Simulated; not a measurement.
# IrRb, PBE: a self-consistent calculation at fixed positions

Program: an electronic-structure code (development build), plane waves with its own PAW datasets. The cell is a known structure type with other elements put in, at an estimated volume. It was generated, and needn't be a real material.

## Input

Lengths are in Å, energies in eV and positions fractional. Keys for the starting density, mixing and convergence are left out.

```yaml
crystal:
  lattice:
    - [3.856231, 0.0, 0.0]
    - [0.0, 3.856231, 0.0]
    - [0.0, 0.0, 3.856231]
  atoms:
    - { symbol: Ir, position: [0.5, 0.5, 0.5] }
    - { symbol: Rb, position: [0.0, 0.0, 0.0] }
kpoints:
  mp_grid: { grid: [5, 5, 5], shift: [0.0, 0.0, 0.0] }
magnetization:
  spin_polarized: false
scf:
  occupations: { method: fermi_dirac }
  lower_state_search: "off"
hamiltonian:
  pseudopotentials: { kind: paw }
  xc: pbe
basis:
  ecutwfc: 420
```

## Result

- Free energy: -15198.7414 eV per cell, -7599.3707 eV per atom (its zero depends on the PAW datasets)
- Energy extrapolated to zero smearing: -15198.6525 eV per cell
- Valence electrons: 26
- k-points at the start of the run: 10
- Spin: not polarised

Electrons near each atom are the smooth valence density's integral over a sphere (radii in Å: Ir 1.40, Rb 1.40). The spheres may overlap, only waves up to 11 Å⁻¹ are summed, and the values aren't ionic charges.

| Atom | Electrons |
|---|---|
| Ir 1 | 15.53 |
| Rb 2 | 7.54 |

Long-wave Fourier components of the smooth valence density, as its integral over the cell times exp(-iG·r), in electrons:

| h k l | d, Å | Re | Im |
|---|---|---|---|
| 0 0 1 | 3.856 | -6.75 | 0.00 |
| 0 1 0 | 3.856 | -6.75 | 0.00 |
| 1 0 0 | 3.856 | -6.75 | 0.00 |
| 0 1 1 | 2.727 | 12.6 | 0.00 |
| 0 1 -1 | 2.727 | 12.6 | 0.00 |
| 1 0 1 | 2.727 | 12.6 | 0.00 |
| 1 0 -1 | 2.727 | 12.6 | 0.00 |
| 1 1 0 | 2.727 | 12.6 | 0.00 |
| 1 -1 0 | 2.727 | 12.6 | 0.00 |
| 1 1 1 | 2.226 | -4.43 | 0.00 |
| 1 1 -1 | 2.226 | -4.43 | 0.00 |
| 1 -1 1 | 2.226 | -4.43 | 0.00 |
| 1 -1 -1 | 2.226 | -4.43 | 0.00 |
| 0 0 2 | 1.928 | 6.94 | 0.00 |

This state isn't known to be the ground state.
